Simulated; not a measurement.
# Sr2Bi4O12, r2SCAN: a self-consistent calculation at fixed positions

Program: an electronic-structure code (development build), plane waves with its own PAW datasets. The cell is strained, with displaced atoms. It was generated, and needn't be a real material.

## Input

Lengths are in Å, energies in eV and positions fractional. Keys for the starting density, mixing and convergence are left out.

```yaml
crystal:
  lattice:
    - [2.610331, 5.085815, -0.172275]
    - [-2.726333, 5.152789, -0.158286]
    - [-0.026966, -0.367879, 11.316163]
  atoms:
    - { symbol: Sr, position: [0.99744, 0.006404, 0.999911] }
    - { symbol: Sr, position: [0.014485, 0.987191, 0.501648] }
    - { symbol: Bi, position: [0.358619, 0.304811, 0.248943] }
    - { symbol: Bi, position: [0.329241, 0.344603, 0.754067] }
    - { symbol: Bi, position: [0.665862, 0.669115, 0.251957] }
    - { symbol: Bi, position: [0.669006, 0.655855, 0.745125] }
    - { symbol: O, position: [0.636192, 0.361436, 0.137252] }
    - { symbol: O, position: [0.616689, 0.380429, 0.638136] }
    - { symbol: O, position: [0.994025, 0.634184, 0.13766] }
    - { symbol: O, position: [0.995027, 0.62529, 0.63536] }
    - { symbol: O, position: [0.379186, 0.980578, 0.13163] }
    - { symbol: O, position: [0.373981, 0.012158, 0.644835] }
    - { symbol: O, position: [0.973247, 0.385914, 0.360247] }
    - { symbol: O, position: [0.985849, 0.384952, 0.858172] }
    - { symbol: O, position: [0.343317, 0.63948, 0.368497] }
    - { symbol: O, position: [0.388081, 0.633096, 0.863322] }
    - { symbol: O, position: [0.624857, 0.999481, 0.357028] }
    - { symbol: O, position: [0.602914, 0.017476, 0.857087] }
kpoints:
  mp_grid: { grid: [4, 4, 2], shift: [0.0, 0.0, 0.5] }
magnetization:
  spin_polarized: false
scf:
  occupations: { method: fermi_dirac }
  lower_state_search: "off"
hamiltonian:
  pseudopotentials: { kind: paw }
  xc: r2scan
basis:
  ecutwfc: 500
```

## Result

- Free energy: -63570.4157 eV per cell, -3531.6898 eV per atom (its zero depends on the PAW datasets)
- Energy extrapolated to zero smearing: -63570.4152 eV per cell
- Valence electrons: 152
- k-points at the start of the run: 16
- Spin: not polarised

Electrons near each atom are the smooth valence density's integral over a sphere (radii in Å: Sr 1.40, Bi 1.40, O 0.95). The spheres may overlap, only waves up to 11 Å⁻¹ are summed, and the values aren't ionic charges.

| Atom | Electrons |
|---|---|
| Sr 1 | 7.97 |
| Sr 2 | 7.98 |
| Bi 3 | 12.87 |
| Bi 4 | 12.98 |
| Bi 5 | 12.99 |
| Bi 6 | 13.01 |
| O 7 | 5.59 |
| O 8 | 5.63 |
| O 9 | 5.55 |
| O 10 | 5.61 |
| O 11 | 5.63 |
| O 12 | 5.67 |
| O 13 | 5.63 |
| O 14 | 5.65 |
| O 15 | 5.56 |
| O 16 | 5.61 |
| O 17 | 5.73 |
| O 18 | 5.67 |

Long-wave Fourier components of the smooth valence density, as its integral over the cell times exp(-iG·r), in electrons:

| h k l | d, Å | Re | Im |
|---|---|---|---|
| 0 0 1 | 11.298 | -0.01 | 0.58 |
| 0 0 2 | 5.649 | -43.6 | -0.28 |
| 1 1 0 | 5.110 | -16.4 | -1.02 |
| 0 1 0 | 4.777 | -16.3 | 0.34 |
| 1 1 -1 | 4.774 | -0.74 | -0.90 |
| 1 0 0 | 4.684 | -18.2 | 1.32 |
| 1 1 1 | 4.547 | 0.81 | -0.45 |
| 0 1 -1 | 4.440 | 0.40 | 1.85 |
| 1 0 -1 | 4.381 | -2.72 | 0.33 |
| 0 1 1 | 4.362 | 1.42 | -4.85 |
| 1 0 1 | 4.274 | 0.68 | 0.41 |
| 1 1 -2 | 3.918 | 33.0 | -0.33 |
| 0 0 3 | 3.766 | 0.49 | -1.24 |
| 0 1 -2 | 3.693 | 29.5 | 2.05 |

This state isn't known to be the ground state.
